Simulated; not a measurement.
# In8Au2P2, r2SCAN: a self-consistent calculation at fixed positions

Program: an electronic-structure code (development build), plane waves with its own PAW datasets. The cell is a known structure type with other elements put in, at an estimated volume. It was generated, and needn't be a real material.

## Input

Lengths are in Å, energies in eV and positions fractional. Keys for the starting density, mixing and convergence are left out.

```yaml
crystal:
  lattice:
    - [6.143434, 0.0, 0.0]
    - [1.349053, 7.132828, 0.0]
    - [0.353579, 1.686039, 8.230136]
  atoms:
    - { symbol: In, position: [0.4193, 0.2515, 0.3655] }
    - { symbol: In, position: [0.5807, 0.7485, 0.6345] }
    - { symbol: In, position: [0.0459, 0.024, 0.7058] }
    - { symbol: In, position: [0.9541, 0.976, 0.2942] }
    - { symbol: In, position: [0.1641, 0.5255, 0.668] }
    - { symbol: In, position: [0.8359, 0.4745, 0.332] }
    - { symbol: Au, position: [0.0, 0.0, 0.0] }
    - { symbol: Au, position: [0.5, 0.5, 0.5] }
    - { symbol: In, position: [0.7172, 0.2905, 0.985] }
    - { symbol: In, position: [0.2828, 0.7095, 0.015] }
    - { symbol: P, position: [0.7331, 0.2487, 0.2456] }
    - { symbol: P, position: [0.2669, 0.7513, 0.7544] }
kpoints:
  mp_grid: { grid: [3, 3, 3], shift: [0.0, 0.5, 0.5] }
magnetization:
  spin_polarized: false
scf:
  occupations: { method: methfessel_paxton, width: 0.0225 }
  lower_state_search: "off"
hamiltonian:
  pseudopotentials: { kind: paw }
  xc: r2scan
basis:
  ecutwfc: 500
```

## Result

- Free energy: -72723.9701 eV per cell, -6060.3308 eV per atom (its zero depends on the PAW datasets)
- Energy extrapolated to zero smearing: -72723.9700 eV per cell
- Valence electrons: 152
- k-points at the start of the run: 14
- Spin: not polarised

Electrons near each atom are the smooth valence density's integral over a sphere (radii in Å: In 1.40, Au 1.40, P 1.39). The spheres may overlap, only waves up to 11 Å⁻¹ are summed, and the values aren't ionic charges.

| Atom | Electrons |
|---|---|
| In 1 | 11.79 |
| In 2 | 11.79 |
| In 3 | 11.77 |
| In 4 | 11.77 |
| In 5 | 11.79 |
| In 6 | 11.79 |
| Au 7 | 18.28 |
| Au 8 | 18.29 |
| In 9 | 11.78 |
| In 10 | 11.78 |
| P 11 | 5.89 |
| P 12 | 5.89 |

Long-wave Fourier components of the smooth valence density, as its integral over the cell times exp(-iG·r), in electrons:

| h k l | d, Å | Re | Im |
|---|---|---|---|
| 0 0 1 | 8.230 | -10.2 | 0.00 |
| 0 1 0 | 6.988 | -5.92 | 0.00 |
| 1 0 0 | 6.036 | 7.97 | 0.00 |
| 0 1 1 | 5.948 | 10.7 | 0.00 |
| 1 1 0 | 5.042 | 60.7 | 0.00 |
| 1 0 1 | 4.877 | 46.5 | 0.00 |
| 0 1 -1 | 4.867 | 50.7 | 0.00 |
| 1 0 -1 | 4.858 | 10.1 | 0.00 |
| 1 1 1 | 4.615 | 31.2 | 0.00 |
| 1 -1 0 | 4.206 | 22.3 | 0.00 |
| 0 0 2 | 4.115 | 13.6 | 0.00 |
| 1 1 -1 | 4.041 | 17.9 | 0.00 |
| 1 -1 -1 | 3.938 | -0.19 | 0.00 |
| 0 1 2 | 3.905 | 11.7 | 0.00 |

This state isn't known to be the ground state.
